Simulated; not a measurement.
# Cr2V2O8, PBE +U: a self-consistent calculation at fixed positions

Program: an electronic-structure code (development build), plane waves with its own PAW datasets. The cell is a known structure type with other elements put in, at an estimated volume. It was generated, and needn't be a real material.

## Input

Lengths are in Å, energies in eV and positions fractional. Keys for the starting density, mixing and convergence are left out.

```yaml
crystal:
  lattice:
    - [2.78325901, 4.18597326, 0.0]
    - [2.78325901, -4.18597326, 0.0]
    - [0.0, 0.0, -6.28198318]
  atoms:
    - { symbol: Cr, position: [0.0, 0.0, 0.0] }
    - { symbol: Cr, position: [0.0, 0.0, 0.5] }
    - { symbol: V, position: [0.357, 0.643, 0.75] }
    - { symbol: V, position: [0.643, 0.357, 0.25] }
    - { symbol: O, position: [0.24, 0.76, 0.967] }
    - { symbol: O, position: [0.76, 0.24, 0.467] }
    - { symbol: O, position: [0.76, 0.24, 0.033] }
    - { symbol: O, position: [0.24, 0.76, 0.533] }
    - { symbol: O, position: [0.722, 0.778, 0.75] }
    - { symbol: O, position: [0.278, 0.222, 0.25] }
    - { symbol: O, position: [0.778, 0.722, 0.25] }
    - { symbol: O, position: [0.222, 0.278, 0.75] }
kpoints:
  mp_grid: { grid: [4, 4, 3], shift: [0.0, 0.0, 0.5] }
magnetization:
  spin_polarized: true
scf:
  occupations: { method: cold, width: 0.1103 }
hamiltonian:
  pseudopotentials: { kind: paw }
  xc: pbe
  hubbard:
    projectors: all-electron-ortho-atomic
    sites:
      - { species: Cr, l: d, u_eff: 2.02 }
      - { species: V, l: d, u_eff: 6.78 }
basis:
  ecutwfc: 420
```

## Result

- Free energy: -17108.3024 eV per cell, -1425.6919 eV per atom (its zero depends on the PAW datasets)
- Energy extrapolated to zero smearing: -17108.3024 eV per cell
- Valence electrons: 102
- k-points at the start of the run: 26 (the crystal's symmetry wasn't imposed)
- Spin: collinear
- Total spin moment of the cell: about 0.0 μB

Electrons near each atom are the smooth valence density's integral over a sphere (radii in Å: Cr 1.40, V 1.40, O 0.95). The spheres may overlap, only waves up to 11 Å⁻¹ are summed, and the values aren't ionic charges. The spin moments are the program's own, from other spheres that don't overlap.

| Atom | Electrons | Spin moment, μB |
|---|---|---|
| Cr 1 | 13.36 | -2.49 |
| Cr 2 | 13.36 | 2.49 |
| V 3 | 15.08 | 0.00 |
| V 4 | 15.08 | 0.00 |
| O 5 | 5.74 | 0.03 |
| O 6 | 5.74 | -0.03 |
| O 7 | 5.74 | 0.03 |
| O 8 | 5.74 | -0.03 |
| O 9 | 5.79 | 0.00 |
| O 10 | 5.79 | 0.00 |
| O 11 | 5.79 | 0.00 |
| O 12 | 5.79 | 0.00 |

Long-wave Fourier components of the smooth valence density, as its integral over the cell times exp(-iG·r), in electrons:

| h k l | d, Å | Re | Im |
|---|---|---|---|
| 0 1 0 | 4.635 | 11.3 | 0.00 |
| 1 0 0 | 4.635 | 11.3 | 0.00 |
| 1 -1 0 | 4.186 | 16.0 | 0.00 |
| 0 1 1 | 3.730 | -18.5 | 0.00 |
| 0 1 -1 | 3.730 | 18.5 | 0.00 |
| 1 0 1 | 3.730 | 18.5 | 0.00 |
| 1 0 -1 | 3.730 | -18.5 | 0.00 |
| 1 -1 1 | 3.483 | -23.4 | 0.00 |
| 1 -1 -1 | 3.483 | 23.4 | 0.00 |
| 0 0 2 | 3.141 | 0.50 | 0.00 |
| 1 1 0 | 2.783 | 32.8 | 0.00 |
| 0 1 2 | 2.600 | 26.8 | 0.00 |
| 0 1 -2 | 2.600 | 26.8 | 0.00 |
| 1 0 2 | 2.600 | 26.8 | 0.00 |

This state isn't known to be the ground state.
